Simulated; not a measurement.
# S8Au12Cs4, PBE: a self-consistent calculation at fixed positions

Program: an electronic-structure code (development build), plane waves with its own PAW datasets. The cell is a slab in vacuum. It was generated, and needn't be a real material.

## Input

Lengths are in Å, energies in eV and positions fractional. Keys for the starting density, mixing and convergence are left out.

```yaml
crystal:
  lattice:
    - [6.155887, 0.0, 0.0]
    - [0.137579, 5.028355, 0.0]
    - [0.0, 0.0, 32.31228]
  atoms:
    - { symbol: S, position: [0.05475, 0.268224, 0.080483] }
    - { symbol: S, position: [0.53421, 0.334739, 0.24369] }
    - { symbol: S, position: [0.011968, 0.350339, 0.405937] }
    - { symbol: S, position: [0.473443, 0.369484, 0.565766] }
    - { symbol: S, position: [0.560103, 0.716969, 0.024739] }
    - { symbol: S, position: [0.039944, 0.734537, 0.185291] }
    - { symbol: S, position: [0.518937, 0.780838, 0.35237] }
    - { symbol: S, position: [0.002762, 0.795039, 0.51452] }
    - { symbol: Au, position: [0.822591, 0.00438, 0.053076] }
    - { symbol: Au, position: [0.302437, 0.043498, 0.21582] }
    - { symbol: Au, position: [0.776708, 0.056865, 0.379665] }
    - { symbol: Au, position: [0.218306, 0.076587, 0.542683] }
    - { symbol: Au, position: [0.044653, 0.022945, 0.135085] }
    - { symbol: Au, position: [0.503746, 0.048164, 0.296808] }
    - { symbol: Au, position: [0.006022, 0.057115, 0.461603] }
    - { symbol: Au, position: [0.456046, 0.092653, 0.623885] }
    - { symbol: Au, position: [0.305203, 0.006375, 0.055153] }
    - { symbol: Au, position: [0.790663, 0.040423, 0.214624] }
    - { symbol: Au, position: [0.270211, 0.056309, 0.378015] }
    - { symbol: Au, position: [0.72061, 0.084089, 0.541943] }
    - { symbol: Cs, position: [0.556569, 0.518486, 0.135157] }
    - { symbol: Cs, position: [0.034642, 0.55197, 0.294361] }
    - { symbol: Cs, position: [0.494989, 0.572648, 0.457501] }
    - { symbol: Cs, position: [0.970967, 0.60965, 0.619932] }
kpoints:
  mp_grid: { grid: [3, 4, 1], shift: [0.0, 0.5, 0.0] }
magnetization:
  spin_polarized: false
scf:
  occupations: { method: fermi_dirac }
  lower_state_search: "off"
hamiltonian:
  pseudopotentials: { kind: paw }
  xc: pbe
basis:
  ecutwfc: 420
```

## Result

- Free energy: -187698.0235 eV per cell, -7820.7510 eV per atom (its zero depends on the PAW datasets)
- Energy extrapolated to zero smearing: -187697.8813 eV per cell
- Valence electrons: 312
- k-points at the start of the run: 6
- Spin: not polarised

Electrons near each atom are the smooth valence density's integral over a sphere (radii in Å: S 1.32, Au 1.40, Cs 1.40). The spheres may overlap, only waves up to 11 Å⁻¹ are summed, and the values aren't ionic charges.

| Atom | Electrons |
|---|---|
| S 1 | 6.04 |
| S 2 | 5.66 |
| S 3 | 5.62 |
| S 4 | 5.65 |
| S 5 | 5.28 |
| S 6 | 5.62 |
| S 7 | 5.76 |
| S 8 | 5.85 |
| Au 9 | 18.00 |
| Au 10 | 17.93 |
| Au 11 | 18.01 |
| Au 12 | 18.12 |
| Au 13 | 18.23 |
| Au 14 | 18.08 |
| Au 15 | 18.11 |
| Au 16 | 17.79 |
| Au 17 | 18.04 |
| Au 18 | 17.95 |
| Au 19 | 18.07 |
| Au 20 | 18.01 |
| Cs 21 | 6.69 |
| Cs 22 | 6.69 |
| Cs 23 | 6.69 |
| Cs 24 | 6.68 |

Long-wave Fourier components of the smooth valence density, as the integral over the cell of the density times exp(-iG·r), in electrons:

| h k l | d, Å | Re | Im |
|---|---|---|---|
| 0 0 1 | 32.312 | -62.6 | -121 |
| 0 0 2 | 16.156 | 36.8 | -52.9 |
| 0 0 3 | 10.771 | -9.43 | -1.04 |
| 0 0 4 | 8.078 | -10.3 | -40.1 |
| 0 0 5 | 6.463 | 28.7 | -13.4 |
| 1 0 0 | 6.154 | 1.40 | -8.74 |
| 1 0 1 | 6.045 | 6.04 | -5.87 |
| 1 0 -1 | 6.045 | 7.55 | 10.1 |
| 1 0 2 | 5.751 | 16.0 | -4.33 |
| 1 0 -2 | 5.751 | 31.2 | 4.55 |
| 0 0 6 | 5.385 | -19.8 | -55.9 |
| 1 0 3 | 5.343 | -43.2 | -37.0 |
| 1 0 -3 | 5.343 | -42.7 | 40.3 |
| 0 1 0 | 5.028 | 149 | -45.6 |

This state isn't known to be the ground state.
